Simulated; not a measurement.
# O2Rb2Hg, a composed functional: a self-consistent calculation at fixed positions

Program: an electronic-structure code (development build), plane waves with its own PAW datasets. The cell is strained, with displaced atoms. It was generated, and needn't be a real material.

## Input

Lengths are in Å, energies in eV and positions fractional. Keys for the starting density, mixing and convergence are left out.

```yaml
crystal:
  lattice:
    - [-0.092205, 3.978834, 0.11617]
    - [4.002072, -0.092205, 0.018096]
    - [1.923846, 1.743744, -7.069434]
  atoms:
    - { symbol: O, position: [0.128398, 0.156304, 0.72695] }
    - { symbol: O, position: [0.846517, 0.858451, 0.276143] }
    - { symbol: Rb, position: [0.333883, 0.324196, 0.328381] }
    - { symbol: Rb, position: [0.66062, 0.646739, 0.681059] }
    - { symbol: Hg, position: [0.990062, 0.986463, 0.00318] }
kpoints:
  mp_grid: { grid: [5, 5, 3], shift: [0.0, 0.5, 0.0] }
magnetization:
  spin_polarized: false
scf:
  occupations: { method: gaussian, width: 0.0909 }
  lower_state_search: "off"
hamiltonian:
  pseudopotentials: { kind: paw }
  xc: { exchange: { rpw86: 0.64, slater: 0.36 }, correlation: lyp }
basis:
  ecutwfc: 420
```

## Result

- Free energy: -21322.4337 eV per cell, -4264.4867 eV per atom (its zero depends on the PAW datasets)
- Energy extrapolated to zero smearing: -21322.4337 eV per cell
- Valence electrons: 50
- k-points at the start of the run: 38
- Spin: not polarised

Electrons near each atom are the smooth valence density's integral over a sphere (radii in Å: O 0.95, Rb 1.40, Hg 1.40). The spheres may overlap, only waves up to 11 Å⁻¹ are summed, and the values aren't ionic charges.

| Atom | Electrons |
|---|---|
| O 1 | 5.58 |
| O 2 | 5.59 |
| Rb 3 | 7.49 |
| Rb 4 | 7.49 |
| Hg 5 | 18.88 |

Long-wave Fourier components of the smooth valence density, as the integral over the cell of the density times exp(-iG·r), in electrons:

| h k l | d, Å | Re | Im |
|---|---|---|---|
| 0 0 1 | 7.127 | 9.48 | -0.14 |
| 1 0 0 | 3.883 | 15.6 | 1.34 |
| 0 1 0 | 3.861 | 15.1 | 0.45 |
| 0 1 1 | 3.839 | 16.3 | 0.21 |
| 1 0 1 | 3.770 | 15.7 | 1.16 |
| 0 0 2 | 3.564 | -1.79 | -0.01 |
| 1 0 -1 | 3.137 | 13.6 | 0.76 |
| 0 1 -1 | 3.076 | 12.9 | 2.66 |
| 0 1 2 | 3.043 | 13.6 | 1.32 |
| 1 0 2 | 2.964 | 13.0 | -0.51 |
| 1 -1 0 | 2.886 | 28.5 | 0.23 |
| 1 1 1 | 2.754 | 27.1 | 2.23 |
| 1 -1 -1 | 2.707 | 7.09 | 0.00 |
| 1 -1 1 | 2.644 | 6.33 | -0.35 |

This state isn't known to be the ground state.
